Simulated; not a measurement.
# Ni3Hf, a composed functional +U: a self-consistent calculation at fixed positions

Program: an electronic-structure code (development build), plane waves with its own PAW datasets. The cell is a known structure type with other elements put in, at an estimated volume. It was generated, and needn't be a real material.

## Input

Lengths are in Å, energies in eV and positions fractional. Keys for the starting density, mixing and convergence are left out.

```yaml
crystal:
  lattice:
    - [3.782685, 0.0, 0.0]
    - [0.0, 3.782685, 0.0]
    - [0.0, 0.0, 3.782685]
  atoms:
    - { symbol: Ni, position: [0.0, 0.5, 0.5] }
    - { symbol: Ni, position: [0.5, 0.0, 0.5] }
    - { symbol: Ni, position: [0.5, 0.5, 0.0] }
    - { symbol: Hf, position: [0.0, 0.0, 0.0] }
kpoints:
  mp_grid: { grid: [5, 5, 5], shift: [0.0, 0.0, 0.0] }
magnetization:
  spin_polarized: false
scf:
  occupations: { method: fermi_dirac }
  lower_state_search: "off"
hamiltonian:
  pseudopotentials: { kind: paw }
  xc: { exchange: r2scan, correlation: pbe }
  hubbard:
    projectors: all-electron-ortho-atomic
    sites: [{ species: Ni, l: d, u: 6.39, j: 0.62 }]
basis:
  ecutwfc: 500
```

## Result

- Free energy: -33258.4548 eV per cell, -8314.6137 eV per atom (its zero depends on the PAW datasets)
- Energy extrapolated to zero smearing: -33258.4437 eV per cell
- Valence electrons: 80
- k-points at the start of the run: 10
- Spin: not polarised

Electrons near each atom are the smooth valence density's integral over a sphere (radii in Å: Ni 1.38, Hf 1.40). The spheres may overlap, only waves up to 11 Å⁻¹ are summed, and the values aren't ionic charges.

| Atom | Electrons |
|---|---|
| Ni 1 | 17.87 |
| Ni 2 | 17.87 |
| Ni 3 | 17.87 |
| Hf 4 | 24.02 |

Eigenvalues of the Hubbard occupation matrices (for one spin):

- Ni 1 3d: 0.88 0.88 0.88 0.93 0.95
- Ni 2 3d: 0.88 0.88 0.88 0.93 0.95
- Ni 3 3d: 0.88 0.88 0.88 0.93 0.95

Long-wave Fourier components of the smooth valence density, as the integral over the cell of the density times exp(-iG·r), in electrons:

| h k l | d, Å | Re | Im |
|---|---|---|---|
| 0 0 1 | 3.783 | 4.62 | 0.00 |
| 0 1 0 | 3.783 | 4.62 | 0.00 |
| 1 0 0 | 3.783 | 4.62 | 0.00 |
| 0 1 1 | 2.675 | 3.06 | 0.00 |
| 0 1 -1 | 2.675 | 3.06 | 0.00 |
| 1 0 1 | 2.675 | 3.06 | 0.00 |
| 1 0 -1 | 2.675 | 3.06 | 0.00 |
| 1 1 0 | 2.675 | 3.06 | 0.00 |
| 1 -1 0 | 2.675 | 3.06 | 0.00 |
| 1 1 1 | 2.184 | 47.3 | 0.00 |
| 1 1 -1 | 2.184 | 47.3 | 0.00 |
| 1 -1 1 | 2.184 | 47.3 | 0.00 |
| 1 -1 -1 | 2.184 | 47.3 | 0.00 |
| 0 0 2 | 1.891 | 41.5 | 0.00 |

This state isn't known to be the ground state. Spin polarisation was switched off, and a magnetic state may lie much lower.
